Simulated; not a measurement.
# H4Al3Sr2, PBE: a self-consistent calculation at fixed positions

Program: an electronic-structure code (development build), plane waves with its own PAW datasets. The cell is a crystal's, with a point defect. It was generated, and needn't be a real material.

## Input

Lengths are in Å, energies in eV and positions fractional. Keys for the starting density, mixing and convergence are left out.

```yaml
crystal:
  lattice:
    - [6.700577, 3.852825, 0.006398]
    - [-2.246747, 3.875726, 0.003186]
    - [0.001675, 0.004806, 4.651057]
  atoms:
    - { symbol: H, position: [0.165771, 0.497555, 0.103717] }
    - { symbol: H, position: [0.675281, 0.99463, 0.103289] }
    - { symbol: H, position: [0.337725, 0.985755, 0.895332] }
    - { symbol: H, position: [0.831354, 0.50449, 0.911777] }
    - { symbol: Al, position: [0.163836, 0.489263, 0.453191] }
    - { symbol: Al, position: [0.669114, 0.013027, 0.440666] }
    - { symbol: Al, position: [0.841063, 0.508382, 0.544495] }
    - { symbol: Sr, position: [0.008966, 0.998204, 0.985148] }
    - { symbol: Sr, position: [0.490228, 0.505023, 0.997864] }
kpoints:
  mp_grid: { grid: [3, 4, 4], shift: [0.0, 0.0, 0.5] }
magnetization:
  spin_polarized: false
scf:
  occupations: { method: fermi_dirac }
  lower_state_search: "off"
hamiltonian:
  pseudopotentials: { kind: paw }
  xc: pbe
basis:
  ecutwfc: 420
```

## Result

- Free energy: -8765.1742 eV per cell, -973.9082 eV per atom (its zero depends on the PAW datasets)
- Energy extrapolated to zero smearing: -8765.1432 eV per cell
- Valence electrons: 33
- k-points at the start of the run: 24
- Spin: not polarised

Electrons near each atom are the smooth valence density's integral over a sphere (radii in Å: H 0.66, Al 1.40, Sr 1.40). The spheres may overlap, only waves up to 11 Å⁻¹ are summed, and the values aren't ionic charges.

| Atom | Electrons |
|---|---|
| H 1 | 0.70 |
| H 2 | 0.71 |
| H 3 | 0.60 |
| H 4 | 0.67 |
| Al 5 | 2.07 |
| Al 6 | 2.16 |
| Al 7 | 2.23 |
| Sr 8 | 8.03 |
| Sr 9 | 8.01 |

Long-wave Fourier components of the smooth valence density, as its integral over the cell times exp(-iG·r), in electrons:

| h k l | d, Å | Re | Im |
|---|---|---|---|
| 1 0 0 | 7.729 | 1.34 | 1.03 |
| 0 0 1 | 4.651 | 12.0 | 0.21 |
| 0 1 0 | 4.480 | -1.40 | 0.28 |
| 1 0 1 | 3.988 | -0.73 | -1.15 |
| 1 0 -1 | 3.982 | -0.71 | -2.28 |
| 1 -1 0 | 3.882 | 8.52 | 1.07 |
| 1 1 0 | 3.870 | 8.48 | 0.80 |
| 2 0 0 | 3.865 | 8.47 | -0.58 |
| 0 1 1 | 3.229 | 0.61 | 0.61 |
| 0 1 -1 | 3.224 | 0.81 | 0.13 |
| 1 -1 -1 | 2.981 | 6.64 | -0.77 |
| 1 -1 1 | 2.980 | 10.5 | 0.29 |
| 1 1 1 | 2.978 | 10.5 | 0.06 |
| 2 0 1 | 2.975 | 6.63 | 1.06 |

This state isn't known to be the ground state.
